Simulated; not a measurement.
# K6B2P4, a composed functional: a self-consistent calculation at fixed positions

Program: an electronic-structure code (development build), plane waves with its own PAW datasets. The cell is strained, with displaced atoms. It was generated, and needn't be a real material.

## Input

Lengths are in Å, energies in eV and positions fractional. Keys for the starting density, mixing and convergence are left out.

```yaml
crystal:
  lattice:
    - [4.833406, 4.59296, -0.010286]
    - [4.835064, -4.594706, -0.000283]
    - [3.342933, 0.008863, -8.700936]
  atoms:
    - { symbol: K, position: [0.156348, 0.250365, 0.514596] }
    - { symbol: K, position: [0.751388, 0.840313, 0.967846] }
    - { symbol: K, position: [0.824767, 0.730879, 0.473953] }
    - { symbol: K, position: [0.259613, 0.138243, 0.030219] }
    - { symbol: B, position: [0.713356, 0.296883, 0.741079] }
    - { symbol: B, position: [0.306383, 0.739929, 0.245782] }
    - { symbol: K, position: [0.324971, 0.677164, 0.757651] }
    - { symbol: K, position: [0.674259, 0.319943, 0.264365] }
    - { symbol: P, position: [0.588466, 0.157301, 0.650094] }
    - { symbol: P, position: [0.838899, 0.407066, 0.87499] }
    - { symbol: P, position: [0.432155, 0.86884, 0.33729] }
    - { symbol: P, position: [0.155069, 0.600321, 0.132938] }
kpoints:
  mp_grid: { grid: [3, 3, 2], shift: [0.5, 0.5, 0.0] }
magnetization:
  spin_polarized: false
scf:
  occupations: { method: gaussian, width: 0.1302 }
  lower_state_search: "off"
hamiltonian:
  pseudopotentials: { kind: paw }
  xc: { exchange: rpw86, correlation: vwn5 }
basis:
  ecutwfc: 420
```

## Result

- Free energy: -12927.6766 eV per cell, -1077.3064 eV per atom (its zero depends on the PAW datasets)
- Energy extrapolated to zero smearing: -12927.6766 eV per cell
- Valence electrons: 80
- k-points at the start of the run: 10
- Spin: not polarised

Electrons near each atom are the smooth valence density's integral over a sphere (radii in Å: K 1.40, B 1.15, P 1.39). The spheres may overlap, only waves up to 11 Å⁻¹ are summed, and the values aren't ionic charges.

| Atom | Electrons |
|---|---|
| K 1 | 7.81 |
| K 2 | 7.83 |
| K 3 | 7.82 |
| K 4 | 7.83 |
| B 5 | 2.88 |
| B 6 | 2.88 |
| K 7 | 7.82 |
| K 8 | 7.82 |
| P 9 | 4.70 |
| P 10 | 4.46 |
| P 11 | 4.77 |
| P 12 | 4.41 |

Long-wave Fourier components of the smooth valence density, as the integral over the cell of the density times exp(-iG·r), in electrons:

| h k l | d, Å | Re | Im |
|---|---|---|---|
| 0 0 1 | 8.697 | 0.77 | -0.83 |
| 0 1 0 | 6.441 | -1.32 | 0.32 |
| 1 0 0 | 6.434 | -3.99 | 1.12 |
| 1 0 1 | 5.959 | -1.61 | -1.27 |
| 0 1 1 | 5.954 | 2.12 | 1.12 |
| 1 1 1 | 4.766 | -0.06 | 1.97 |
| 0 1 -1 | 4.640 | 3.21 | 3.07 |
| 1 0 -1 | 4.632 | -0.51 | -1.92 |
| 1 -1 0 | 4.594 | -3.05 | -1.61 |
| 1 1 0 | 4.511 | -6.30 | -2.11 |
| 0 0 2 | 4.349 | 4.78 | 2.33 |
| 1 0 2 | 4.131 | 4.12 | 0.12 |
| 0 1 2 | 4.125 | 3.46 | -1.34 |
| 1 -1 1 | 4.066 | -8.16 | -0.02 |

This state isn't known to be the ground state.
